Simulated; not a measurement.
# NbZr3F11, a composed functional: a self-consistent calculation at fixed positions

Program: an electronic-structure code (development build), plane waves with its own PAW datasets. The cell is disordered. It was generated, and needn't be a real material.

## Input

Lengths are in Å, energies in eV and positions fractional. Keys for the starting density, mixing and convergence are left out.

```yaml
crystal:
  lattice:
    - [6.569025, 0.315199, -0.504198]
    - [-0.685545, 6.656511, -0.287449]
    - [-0.669214, 0.507572, 5.584861]
  atoms:
    - { symbol: Nb, position: [0.798256, 0.099026, 0.215879] }
    - { symbol: Zr, position: [0.398467, 0.70933, 0.156827] }
    - { symbol: Zr, position: [0.474212, 0.039809, 0.649961] }
    - { symbol: Zr, position: [0.851205, 0.635779, 0.904164] }
    - { symbol: F, position: [0.184504, 0.252821, 0.333718] }
    - { symbol: F, position: [0.10208, 0.098915, 0.781377] }
    - { symbol: F, position: [0.536362, 0.436219, 0.526195] }
    - { symbol: F, position: [0.846331, 0.723266, 0.389185] }
    - { symbol: F, position: [0.437064, 0.630649, 0.696739] }
    - { symbol: F, position: [0.19758, 0.49597, 0.773886] }
    - { symbol: F, position: [0.083293, 0.300955, 0.996919] }
    - { symbol: F, position: [0.128857, 0.687826, 0.515573] }
    - { symbol: F, position: [0.38151, 0.329603, 0.991956] }
    - { symbol: F, position: [0.17093, 0.044854, 0.118573] }
    - { symbol: F, position: [0.726626, 0.468541, 0.315516] }
kpoints:
  mp_grid: { grid: [3, 3, 3], shift: [0.5, 0.0, 0.5] }
magnetization:
  spin_polarized: false
scf:
  occupations: { method: gaussian, width: 0.068 }
  lower_state_search: "off"
hamiltonian:
  pseudopotentials: { kind: paw }
  xc: { exchange: b88, correlation: pbe }
basis:
  ecutwfc: 420
```

## Result

- Free energy: -26043.0772 eV per cell, -1736.2051 eV per atom (its zero depends on the PAW datasets)
- Energy extrapolated to zero smearing: -26043.0593 eV per cell
- Valence electrons: 126
- k-points at the start of the run: 14
- Spin: not polarised

Electrons near each atom are the smooth valence density's integral over a sphere (radii in Å: Nb 1.40, Zr 1.40, F 0.96). The spheres may overlap, only waves up to 11 Å⁻¹ are summed, and the values aren't ionic charges.

| Atom | Electrons |
|---|---|
| Nb 1 | 10.60 |
| Zr 2 | 9.42 |
| Zr 3 | 9.43 |
| Zr 4 | 9.40 |
| F 5 | 6.57 |
| F 6 | 6.56 |
| F 7 | 6.62 |
| F 8 | 6.59 |
| F 9 | 6.58 |
| F 10 | 6.53 |
| F 11 | 6.56 |
| F 12 | 6.56 |
| F 13 | 6.56 |
| F 14 | 6.56 |
| F 15 | 6.60 |

Long-wave Fourier components of the smooth valence density, as its integral over the cell times exp(-iG·r), in electrons:

| h k l | d, Å | Re | Im |
|---|---|---|---|
| 0 1 0 | 6.681 | -11.5 | -3.10 |
| 1 0 0 | 6.471 | 0.43 | -13.2 |
| 0 0 1 | 5.538 | 3.41 | -4.14 |
| 1 -1 0 | 4.746 | 15.7 | 2.79 |
| 1 0 -1 | 4.660 | -4.75 | -1.42 |
| 1 1 0 | 4.556 | -2.87 | -5.12 |
| 0 1 1 | 4.373 | -0.52 | -16.4 |
| 0 1 -1 | 4.162 | 8.63 | -3.77 |
| 1 -1 -1 | 3.957 | 7.60 | 14.2 |
| 1 0 1 | 3.866 | 22.8 | -12.6 |
| 1 1 -1 | 3.700 | 0.93 | -0.29 |
| 1 1 1 | 3.362 | -12.7 | -16.1 |
| 0 2 0 | 3.340 | 0.19 | -24.1 |
| 1 -1 1 | 3.331 | 6.72 | 7.72 |

This state isn't known to be the ground state.
